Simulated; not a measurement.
# O4I2Bi2Ba2, PBE: a self-consistent calculation at fixed positions

Program: an electronic-structure code (development build), plane waves with its own PAW datasets. The cell is strained, with displaced atoms. It was generated, and needn't be a real material.

## Input

Lengths are in Å, energies in eV and positions fractional. Keys for the starting density, mixing and convergence are left out.

```yaml
crystal:
  lattice:
    - [5.970081, -0.086297, 0.05003]
    - [3.085061, -7.049327, 0.143415]
    - [-0.048144, 0.098304, -5.722376]
  atoms:
    - { symbol: O, position: [0.197873, 0.014362, 0.994959] }
    - { symbol: O, position: [0.736339, 0.998373, 0.519394] }
    - { symbol: O, position: [0.712042, 0.014676, 0.987061] }
    - { symbol: O, position: [0.252211, 0.991769, 0.559774] }
    - { symbol: I, position: [0.786811, 0.485986, 0.756825] }
    - { symbol: I, position: [0.264623, 0.481862, 0.259938] }
    - { symbol: Bi, position: [0.037808, 0.85012, 0.717601] }
    - { symbol: Bi, position: [0.884702, 0.177011, 0.227415] }
    - { symbol: Ba, position: [0.354219, 0.18831, 0.750407] }
    - { symbol: Ba, position: [0.587111, 0.842132, 0.257425] }
kpoints:
  mp_grid: { grid: [4, 3, 3], shift: [0.5, 0.5, 0.0] }
magnetization:
  spin_polarized: false
scf:
  occupations: { method: fermi_dirac }
  lower_state_search: "off"
hamiltonian:
  pseudopotentials: { kind: paw }
  xc: pbe
basis:
  ecutwfc: 420
```

## Result

- Free energy: -53992.9839 eV per cell, -5399.2984 eV per atom (its zero depends on the PAW datasets)
- Energy extrapolated to zero smearing: -53992.9838 eV per cell
- Valence electrons: 108
- k-points at the start of the run: 18
- Spin: not polarised

Electrons near each atom are the smooth valence density's integral over a sphere (radii in Å: O 0.95, I 1.40, Bi 1.40, Ba 1.40). The spheres may overlap, only waves up to 11 Å⁻¹ are summed, and the values aren't ionic charges.

| Atom | Electrons |
|---|---|
| O 1 | 5.63 |
| O 2 | 5.73 |
| O 3 | 5.64 |
| O 4 | 5.70 |
| I 5 | 15.15 |
| I 6 | 15.13 |
| Bi 7 | 12.80 |
| Bi 8 | 12.58 |
| Ba 9 | 7.70 |
| Ba 10 | 7.55 |

Long-wave Fourier components of the smooth valence density, as the integral over the cell of the density times exp(-iG·r), in electrons:

| h k l | d, Å | Re | Im |
|---|---|---|---|
| 0 1 0 | 7.001 | 13.3 | -5.65 |
| 0 0 1 | 5.719 | -0.89 | 3.44 |
| 1 1 0 | 5.547 | 4.75 | 2.27 |
| 1 0 0 | 5.435 | 12.0 | 2.83 |
| 0 1 -1 | 4.504 | 7.72 | -8.22 |
| 0 1 1 | 4.358 | -7.94 | -0.90 |
| 1 1 -1 | 4.039 | -11.4 | 0.39 |
| 1 0 -1 | 3.943 | 8.09 | -4.84 |
| 1 0 1 | 3.937 | -7.17 | 9.54 |
| 1 1 1 | 3.927 | 12.6 | -6.71 |
| 1 2 0 | 3.728 | 1.36 | 0.14 |
| 1 -1 0 | 3.627 | 1.65 | 1.47 |
| 0 2 0 | 3.501 | 28.6 | 5.86 |
| 1 2 -1 | 3.177 | 45.0 | 0.21 |

This state isn't known to be the ground state.
